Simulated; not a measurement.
# Fe2TiSn, PBEsol +U: a self-consistent calculation at fixed positions

Program: an electronic-structure code (development build), plane waves with its own PAW datasets. The cell is a slab in vacuum. It was generated, and needn't be a real material.

## Input

Lengths are in Å, energies in eV and positions fractional. Keys for the starting density, mixing and convergence are left out.

```yaml
crystal:
  lattice:
    - [4.433352, 0.0, 0.0]
    - [2.133388, 3.729311, 0.0]
    - [0.0, 0.0, 13.023617]
  atoms:
    - { symbol: Fe, position: [0.437997, 0.459514, 0.174114], spin: 4.0 }
    - { symbol: Fe, position: [0.761283, 0.808386, 0.030898], spin: 4.0 }
    - { symbol: Ti, position: [0.770316, 0.760507, 0.243213], spin: 1.0 }
    - { symbol: Sn, position: [0.108477, 0.128115, 0.108922], spin: 0.0 }
kpoints:
  mp_grid: { grid: [5, 5, 1], shift: [0.0, 0.5, 0.0] }
magnetization:
  spin_polarized: true
scf:
  occupations: { method: gaussian, width: 0.0671 }
hamiltonian:
  pseudopotentials: { kind: paw }
  xc: pbesol
  hubbard:
    projectors: all-electron-ortho-atomic
    sites:
      - { species: Fe, l: d, u_eff: 5.58 }
      - { species: Ti, l: d, u_eff: 6.45 }
basis:
  ecutwfc: 420
```

## Result

- Free energy: -17309.0950 eV per cell, -4327.2738 eV per atom (its zero depends on the PAW datasets)
- Energy extrapolated to zero smearing: -17309.0939 eV per cell
- Valence electrons: 58
- k-points at the start of the run: 13
- Spin: collinear
- Total spin moment of the cell: about 4.0 μB

Electrons near each atom are the smooth valence density's integral over a sphere (radii in Å: Fe 1.40, Ti 1.40, Sn 1.40). The spheres may overlap, only waves up to 11 Å⁻¹ are summed, and the values aren't ionic charges. The spin moments are the program's own, from other spheres that don't overlap.

| Atom | Electrons | Spin moment, μB |
|---|---|---|
| Fe 1 | 15.54 | 2.79 |
| Fe 2 | 15.22 | 2.86 |
| Ti 3 | 10.60 | -1.55 |
| Sn 4 | 12.53 | -0.04 |

Long-wave Fourier components of the smooth valence density, as its integral over the cell times exp(-iG·r), in electrons:

| h k l | d, Å | Re | Im |
|---|---|---|---|
| 0 0 1 | 13.024 | 33.6 | -37.0 |
| 0 0 2 | 6.512 | -2.91 | -30.7 |
| 0 0 3 | 4.341 | -8.33 | -5.85 |
| 1 0 0 | 3.848 | -2.29 | 10.0 |
| 1 1 0 | 3.773 | -8.65 | 4.97 |
| 0 1 0 | 3.729 | -0.54 | 9.95 |
| 1 0 1 | 3.691 | 3.83 | 10.4 |
| 1 0 -1 | 3.691 | -1.26 | 1.42 |
| 1 1 1 | 3.624 | -2.97 | 2.20 |
| 1 1 -1 | 3.624 | -9.65 | 0.61 |
| 0 1 1 | 3.585 | 7.21 | 10.4 |
| 0 1 -1 | 3.585 | 0.60 | -0.13 |
| 1 0 2 | 3.313 | 3.87 | 6.93 |
| 1 0 -2 | 3.313 | 11.4 | 3.03 |

This state isn't known to be the ground state.
